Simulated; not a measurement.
# Hf6Al6Ni4, PBE: a self-consistent calculation at fixed positions

Program: an electronic-structure code (development build), plane waves with its own PAW datasets. The cell is a known structure type with other elements put in, at an estimated volume. It was generated, and needn't be a real material.

## Input

Lengths are in Å, energies in eV and positions fractional. Keys for the starting density, mixing and convergence are left out.

```yaml
crystal:
  lattice:
    - [3.826675, 0.0, 0.0]
    - [1.913338, -4.925434, 0.0]
    - [0.0, 0.0, -12.988322]
  atoms:
    - { symbol: Hf, position: [0.1337, 0.7326, 0.75] }
    - { symbol: Hf, position: [0.8663, 0.2674, 0.25] }
    - { symbol: Al, position: [0.8342, 0.3316, 0.75] }
    - { symbol: Al, position: [0.1658, 0.6684, 0.25] }
    - { symbol: Al, position: [0.109, 0.782, 0.9612] }
    - { symbol: Al, position: [0.891, 0.218, 0.4612] }
    - { symbol: Al, position: [0.891, 0.218, 0.0388] }
    - { symbol: Al, position: [0.109, 0.782, 0.5388] }
    - { symbol: Ni, position: [0.7166, 0.5668, 0.9156] }
    - { symbol: Ni, position: [0.2834, 0.4332, 0.4156] }
    - { symbol: Ni, position: [0.2834, 0.4332, 0.0844] }
    - { symbol: Ni, position: [0.7166, 0.5668, 0.5844] }
    - { symbol: Hf, position: [0.4268, 0.1464, 0.8823] }
    - { symbol: Hf, position: [0.5732, 0.8536, 0.3823] }
    - { symbol: Hf, position: [0.5732, 0.8536, 0.1177] }
    - { symbol: Hf, position: [0.4268, 0.1464, 0.6177] }
kpoints:
  mp_grid: { grid: [5, 4, 2], shift: [0.0, 0.5, 0.5] }
magnetization:
  spin_polarized: false
scf:
  occupations: { method: methfessel_paxton, width: 0.0691 }
  lower_state_search: "off"
hamiltonian:
  pseudopotentials: { kind: paw }
  xc: pbe
basis:
  ecutwfc: 420
```

## Result

- Free energy: -120917.9770 eV per cell, -7557.3736 eV per atom (its zero depends on the PAW datasets)
- Energy extrapolated to zero smearing: -120917.9770 eV per cell
- Valence electrons: 246
- k-points at the start of the run: 10
- Spin: not polarised

Electrons near each atom are the smooth valence density's integral over a sphere (radii in Å: Hf 1.40, Al 1.40, Ni 1.38). The spheres may overlap, only waves up to 11 Å⁻¹ are summed, and the values aren't ionic charges.

| Atom | Electrons |
|---|---|
| Hf 1 | 24.01 |
| Hf 2 | 24.01 |
| Al 3 | 2.66 |
| Al 4 | 2.66 |
| Al 5 | 2.88 |
| Al 6 | 2.88 |
| Al 7 | 2.88 |
| Al 8 | 2.88 |
| Ni 9 | 18.06 |
| Ni 10 | 18.06 |
| Ni 11 | 18.06 |
| Ni 12 | 18.06 |
| Hf 13 | 24.08 |
| Hf 14 | 24.08 |
| Hf 15 | 24.08 |
| Hf 16 | 24.08 |

Long-wave Fourier components of the smooth valence density, as its integral over the cell times exp(-iG·r), in electrons:

| h k l | d, Å | Re | Im |
|---|---|---|---|
| 0 0 2 | 6.494 | -2.18 | 0.00 |
| 0 1 0 | 4.925 | -10.5 | 0.00 |
| 0 1 1 | 4.605 | -8.38 | 0.00 |
| 0 1 -1 | 4.605 | 8.38 | 0.00 |
| 0 1 2 | 3.924 | -16.1 | 0.00 |
| 0 1 -2 | 3.924 | -16.1 | 0.00 |
| 1 0 0 | 3.567 | -51.6 | 0.00 |
| 1 1 0 | 3.567 | -51.6 | 0.00 |
| 1 0 1 | 3.440 | 21.1 | 0.00 |
| 1 0 -1 | 3.440 | -21.1 | 0.00 |
| 1 1 1 | 3.440 | -21.1 | 0.00 |
| 1 1 -1 | 3.440 | 21.1 | 0.00 |
| 0 1 3 | 3.252 | 56.2 | 0.00 |
| 0 1 -3 | 3.252 | -56.2 | 0.00 |

This state isn't known to be the ground state.
